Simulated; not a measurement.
# Zn4Sr2As4, PBEsol: a self-consistent calculation at fixed positions

Program: an electronic-structure code (development build), plane waves with its own PAW datasets. The cell is a known structure type with other elements put in, at an estimated volume. It was generated, and needn't be a real material.

## Input

Lengths are in Å, energies in eV and positions fractional. Keys for the starting density, mixing and convergence are left out.

```yaml
crystal:
  lattice:
    - [1.990113, 3.446975, 0.0]
    - [-1.990113, 3.446975, 0.0]
    - [0.0, 0.0, 17.072118]
  atoms:
    - { symbol: Zn, position: [0.33333, 0.33334, 0.1736] }
    - { symbol: Zn, position: [0.66667, 0.66666, 0.6736] }
    - { symbol: Zn, position: [0.33333, 0.33334, 0.3264] }
    - { symbol: Zn, position: [0.66667, 0.66666, 0.8264] }
    - { symbol: Sr, position: [0.0, 0.0, 0.0] }
    - { symbol: Sr, position: [0.0, 0.0, 0.5] }
    - { symbol: As, position: [0.33333, 0.33334, 0.60916] }
    - { symbol: As, position: [0.66667, 0.66666, 0.10916] }
    - { symbol: As, position: [0.33333, 0.33334, 0.89084] }
    - { symbol: As, position: [0.66667, 0.66666, 0.39084] }
kpoints:
  mp_grid: { grid: [5, 5, 1], shift: [0.0, 0.0, 0.5] }
magnetization:
  spin_polarized: false
scf:
  occupations: { method: fermi_dirac }
  lower_state_search: "off"
hamiltonian:
  pseudopotentials: { kind: paw }
  xc: pbesol
basis:
  ecutwfc: 420
```

## Result

- Free energy: -39362.8325 eV per cell, -3936.2832 eV per atom (its zero depends on the PAW datasets)
- Energy extrapolated to zero smearing: -39362.7341 eV per cell
- Valence electrons: 128
- k-points at the start of the run: 5
- Spin: not polarised

Electrons near each atom are the smooth valence density's integral over a sphere (radii in Å: Zn 1.40, Sr 1.40, As 1.40). The spheres may overlap, only waves up to 11 Å⁻¹ are summed, and the values aren't ionic charges.

| Atom | Electrons |
|---|---|
| Zn 1 | 11.15 |
| Zn 2 | 11.15 |
| Zn 3 | 11.15 |
| Zn 4 | 11.15 |
| Sr 5 | 8.23 |
| Sr 6 | 8.23 |
| As 7 | 14.18 |
| As 8 | 14.18 |
| As 9 | 14.18 |
| As 10 | 14.18 |

Long-wave Fourier components of the smooth valence density, as its integral over the cell times exp(-iG·r), in electrons:

| h k l | d, Å | Re | Im |
|---|---|---|---|
| 0 0 2 | 8.536 | 2.81 | 0.00 |
| 0 0 4 | 4.268 | -45.3 | 0.00 |
| 0 1 0 | 3.447 | -29.2 | 0.00 |
| 1 0 0 | 3.447 | -29.2 | 0.00 |
| 1 1 0 | 3.447 | -29.2 | 0.00 |
| 0 1 1 | 3.379 | -3.58 | 0.00 |
| 0 1 -1 | 3.379 | 3.58 | 0.00 |
| 1 0 1 | 3.379 | -3.58 | 0.00 |
| 1 0 -1 | 3.379 | 3.58 | 0.00 |
| 1 1 1 | 3.379 | 3.58 | 0.00 |
| 1 1 -1 | 3.379 | -3.58 | 0.00 |
| 0 1 2 | 3.196 | 15.7 | 0.00 |
| 0 1 -2 | 3.196 | 15.7 | 0.00 |
| 1 0 2 | 3.196 | 15.7 | 0.00 |

This state isn't known to be the ground state.
